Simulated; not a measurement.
# TeO2Pd2, a composed functional: a self-consistent calculation at fixed positions

Program: an electronic-structure code (development build), plane waves with its own PAW datasets. The cell is a known structure type with other elements put in, at an estimated volume. It was generated, and needn't be a real material.

## Input

Lengths are in Å, energies in eV and positions fractional. Keys for the starting density, mixing and convergence are left out.

```yaml
crystal:
  lattice:
    - [0.0, 3.432656, 0.0]
    - [3.432656, 0.0, 0.0]
    - [1.716328, 1.716328, -5.430548]
  atoms:
    - { symbol: Te, position: [0.0, 0.0, 0.0] }
    - { symbol: O, position: [0.25, 0.75, 0.5] }
    - { symbol: O, position: [0.75, 0.25, 0.5] }
    - { symbol: Pd, position: [0.33969, 0.33969, 0.32062], spin: 1.0 }
    - { symbol: Pd, position: [0.66031, 0.66031, 0.67938], spin: 1.0 }
kpoints:
  mp_grid: { grid: [6, 6, 4], shift: [0, 0, 0] }
magnetization:
  spin_polarized: true
scf:
  occupations: { method: gaussian, width: 0.2062 }
hamiltonian:
  pseudopotentials: { kind: paw }
  xc:
    exchange: pbe
    correlation: pbe
    exx: { coeff: 0.474, omega: 0.249 }
basis:
  ecutwfc: 420
```

## Result

- Free energy: -22068.3251 eV per cell, -4413.6650 eV per atom (its zero depends on the PAW datasets)
- Energy extrapolated to zero smearing: -22068.3142 eV per cell
- Valence electrons: 64
- k-points at the start of the run: 47
- Spin: collinear
- Total spin moment of the cell: about 0.0 μB

Electrons near each atom are the smooth valence density's integral over a sphere (radii in Å: Te 1.40, O 0.95, Pd 1.40). The spheres may overlap, only waves up to 11 Å⁻¹ are summed, and the values aren't ionic charges. The spin moments are the program's own, from other spheres that don't overlap.

| Atom | Electrons | Spin moment, μB |
|---|---|---|
| Te 1 | 14.05 | 0.00 |
| O 2 | 5.87 | 0.00 |
| O 3 | 5.87 | 0.00 |
| Pd 4 | 17.87 | -1.09 |
| Pd 5 | 17.87 | 1.09 |

Long-wave Fourier components of the smooth valence density, as its integral over the cell times exp(-iG·r), in electrons:

| h k l | d, Å | Re | Im |
|---|---|---|---|
| 0 0 1 | 5.431 | -11.0 | 0.00 |
| 0 1 0 | 3.273 | -3.16 | 0.00 |
| 0 1 1 | 3.273 | -3.16 | 0.00 |
| 1 0 0 | 3.273 | -3.16 | 0.00 |
| 1 0 1 | 3.273 | -3.16 | 0.00 |
| 0 0 2 | 2.715 | 3.39 | 0.00 |
| 0 1 2 | 2.491 | 27.2 | 0.00 |
| 0 1 -1 | 2.491 | 27.2 | 0.00 |
| 1 0 2 | 2.491 | 27.2 | 0.00 |
| 1 0 -1 | 2.491 | 27.2 | 0.00 |
| 1 1 1 | 2.427 | 19.0 | 0.00 |
| 1 -1 0 | 2.427 | 19.0 | 0.00 |
| 1 1 0 | 2.216 | 6.36 | 0.00 |
| 1 1 2 | 2.216 | 6.37 | 0.00 |

This state isn't known to be the ground state.
